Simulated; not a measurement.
# SiOH2, LC-ωPBE: a self-consistent calculation at fixed positions

Program: an electronic-structure code (development build), plane waves with its own PAW datasets. The system is an isolated atom, molecule or cluster in a periodic box.

## Input

Lengths are in Å, energies in eV and positions fractional. Keys for the starting density, mixing and convergence are left out.

```yaml
crystal:
  lattice:
    - [11.121981, 0.0, 0.0]
    - [0.0, 9.709797, 0.0]
    - [0.0, 0.0, 10.758806]
  atoms:
    - { symbol: Si, position: [0.504256011, 0.488039686, 0.515521795] }
    - { symbol: O, position: [0.612776628, 0.458456825, 0.599705497] }
    - { symbol: H, position: [0.517993603, 0.556459202, 0.400294503] }
    - { symbol: H, position: [0.387223372, 0.443540798, 0.550697746] }
kpoints:
  mp_grid: { grid: [1, 1, 1], shift: [0, 0, 0] }
magnetization:
  spin_polarized: false
scf:
  occupations: { method: fermi_dirac }
hamiltonian:
  pseudopotentials: { kind: paw }
  xc: lc_wpbe
basis:
  ecutwfc: 420
```

## Result

- Free energy: -1235.7966 eV per cell, -308.9492 eV per atom (its zero depends on the PAW datasets)
- Valence electrons: 12
- k-points at the start of the run: 1
- Spin: not polarised

Electrons near each atom are the smooth valence density's integral over a sphere (radii in Å: Si 1.40, O 0.95, H 0.66). The spheres may overlap, only waves up to 11 Å⁻¹ are summed, and the values aren't ionic charges.

| Atom | Electrons |
|---|---|
| Si 1 | 4.94 |
| O 2 | 5.73 |
| H 3 | 0.76 |
| H 4 | 0.76 |

Long-wave Fourier components of the smooth valence density, as its integral over the cell times exp(-iG·r), in electrons:

| h k l | d, Å | Re | Im |
|---|---|---|---|
| 1 0 0 | 11.122 | -9.66 | 3.72 |
| 0 0 1 | 10.759 | -9.96 | 3.78 |
| 0 1 0 | 9.710 | -11.0 | -1.87 |
| 1 0 1 | 7.733 | 5.92 | -5.54 |
| 1 0 -1 | 7.733 | 10.2 | -0.13 |
| 1 1 0 | 7.314 | 9.62 | -2.12 |
| 1 -1 0 | 7.314 | 8.07 | -4.80 |
| 0 1 1 | 7.208 | 10.4 | -1.96 |
| 0 1 -1 | 7.208 | 7.82 | 5.03 |
| 1 1 1 | 6.049 | -6.97 | 4.58 |
| 1 1 -1 | 6.049 | -8.91 | -1.51 |
| 1 -1 1 | 6.049 | -3.79 | 5.72 |
| 1 -1 -1 | 6.049 | -9.79 | 1.79 |
| 2 0 0 | 5.561 | 4.24 | -5.22 |

This state isn't known to be the ground state.
